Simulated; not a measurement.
# EuBi2Zn2, r2SCAN: a self-consistent calculation at fixed positions

Program: an electronic-structure code (development build), plane waves with its own PAW datasets. The cell is a known structure type with other elements put in, at an estimated volume. It was generated, and needn't be a real material.

## Input

Lengths are in Å, energies in eV and positions fractional. Keys for the starting density, mixing and convergence are left out.

```yaml
crystal:
  lattice:
    - [4.733607, 0.0, 0.0]
    - [-2.366804, 4.099427, 0.0]
    - [0.0, 0.0, 7.774104]
  atoms:
    - { symbol: Eu, position: [0.0, 0.0, 0.0] }
    - { symbol: Bi, position: [0.6667, 0.3333, 0.24992] }
    - { symbol: Bi, position: [0.3333, 0.6667, 0.75008] }
    - { symbol: Zn, position: [0.6667, 0.3333, 0.6276] }
    - { symbol: Zn, position: [0.3333, 0.6667, 0.3724] }
kpoints:
  mp_grid: { grid: [5, 5, 3], shift: [0.0, 0.0, 0.5] }
magnetization:
  spin_polarized: false
scf:
  occupations: { method: fermi_dirac }
  lower_state_search: standard
hamiltonian:
  pseudopotentials: { kind: paw }
  xc: r2scan
basis:
  ecutwfc: 500
```

## Result

- Free energy: -40247.8190 eV per cell, -8049.5638 eV per atom (its zero depends on the PAW datasets)
- Energy extrapolated to zero smearing: -40247.7360 eV per cell
- Valence electrons: 71
- k-points at the start of the run: 24
- Spin: not polarised

Electrons near each atom are the smooth valence density's integral over a sphere (radii in Å: Eu 1.40, Bi 1.40, Zn 1.40). The spheres may overlap, only waves up to 11 Å⁻¹ are summed, and the values aren't ionic charges.

| Atom | Electrons |
|---|---|
| Eu 1 | 14.68 |
| Bi 2 | 12.98 |
| Bi 3 | 12.98 |
| Zn 4 | 10.98 |
| Zn 5 | 10.98 |

Long-wave Fourier components of the smooth valence density, as its integral over the cell times exp(-iG·r), in electrons:

| h k l | d, Å | Re | Im |
|---|---|---|---|
| 0 0 1 | 7.774 | -0.42 | 0.00 |
| 0 1 0 | 4.099 | -8.10 | 0.00 |
| 1 0 0 | 4.099 | -8.10 | 0.00 |
| 1 -1 0 | 4.099 | -8.12 | 0.00 |
| 0 0 2 | 3.887 | -9.09 | 0.00 |
| 0 1 1 | 3.626 | 12.5 | 0.00 |
| 0 1 -1 | 3.626 | 22.5 | 0.00 |
| 1 0 1 | 3.626 | 22.5 | 0.00 |
| 1 0 -1 | 3.626 | 12.5 | 0.00 |
| 1 -1 1 | 3.626 | 12.6 | 0.00 |
| 1 -1 -1 | 3.626 | 22.5 | 0.00 |
| 0 1 2 | 2.821 | 2.69 | 0.00 |
| 0 1 -2 | 2.821 | 30.9 | 0.00 |
| 1 0 2 | 2.821 | 30.9 | 0.00 |

This state isn't known to be the ground state.
